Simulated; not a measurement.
# CNOSH3, LC-ωPBE: a self-consistent calculation at fixed positions

Program: an electronic-structure code (development build), plane waves with its own PAW datasets. The system is an isolated atom, molecule or cluster in a periodic box.

## Input

Lengths are in Å, energies in eV and positions fractional. Keys for the starting density, mixing and convergence are left out.

```yaml
crystal:
  lattice:
    - [13.174729, 0.0, 0.0]
    - [0.0, 13.295293, 0.0]
    - [0.0, 0.0, 14.599574]
  atoms:
    - { symbol: C, position: [0.479837162, 0.530820478, 0.586624326] }
    - { symbol: "N", position: [0.552804434, 0.4759045, 0.571818965] }
    - { symbol: O, position: [0.543226912, 0.40113666, 0.52111416] }
    - { symbol: S, position: [0.595192467, 0.423107037, 0.413514662] }
    - { symbol: H, position: [0.485295584, 0.59886334, 0.63469965] }
    - { symbol: H, position: [0.404807533, 0.51215842, 0.566685458] }
    - { symbol: H, position: [0.503549649, 0.432894156, 0.36530035] }
kpoints:
  mp_grid: { grid: [1, 1, 1], shift: [0, 0, 0] }
magnetization:
  spin_polarized: false
scf:
  occupations: { method: gaussian, width: 0.1008 }
hamiltonian:
  pseudopotentials: { kind: paw }
  xc: lc_wpbe
basis:
  ecutwfc: 420
```

## Result

- Free energy: -2151.0737 eV per cell, -307.2962 eV per atom (its zero depends on the PAW datasets)
- Valence electrons: 24
- k-points at the start of the run: 1
- Spin: not polarised

Electrons near each atom are the smooth valence density's integral over a sphere (radii in Å: C 1.06, N 1.02, O 0.95, S 1.32, H 0.66). The spheres may overlap, only waves up to 11 Å⁻¹ are summed, and the values aren't ionic charges.

| Atom | Electrons |
|---|---|
| C 1 | 4.92 |
| N 2 | 6.02 |
| O 3 | 6.11 |
| S 4 | 5.61 |
| H 5 | 0.80 |
| H 6 | 0.91 |
| H 7 | 0.71 |

Long-wave Fourier components of the smooth valence density, as its integral over the cell times exp(-iG·r), in electrons:

| h k l | d, Å | Re | Im |
|---|---|---|---|
| 0 0 1 | 14.600 | -20.8 | 2.43 |
| 0 1 0 | 13.295 | -21.1 | -5.92 |
| 1 0 0 | 13.175 | -21.6 | 5.47 |
| 0 1 1 | 9.830 | 16.7 | 2.96 |
| 0 1 -1 | 9.830 | 19.9 | 7.97 |
| 1 0 1 | 9.781 | 20.0 | -7.49 |
| 1 0 -1 | 9.781 | 17.6 | -2.13 |
| 1 1 0 | 9.358 | 21.8 | 0.54 |
| 1 -1 0 | 9.358 | 16.3 | -9.79 |
| 1 1 1 | 7.879 | -18.6 | 1.52 |
| 1 1 -1 | 7.879 | -19.3 | -3.01 |
| 1 -1 1 | 7.879 | -16.4 | 12.0 |
| 1 -1 -1 | 7.879 | -11.8 | 5.78 |
| 0 0 2 | 7.300 | 12.9 | -4.51 |

This state isn't known to be the ground state.
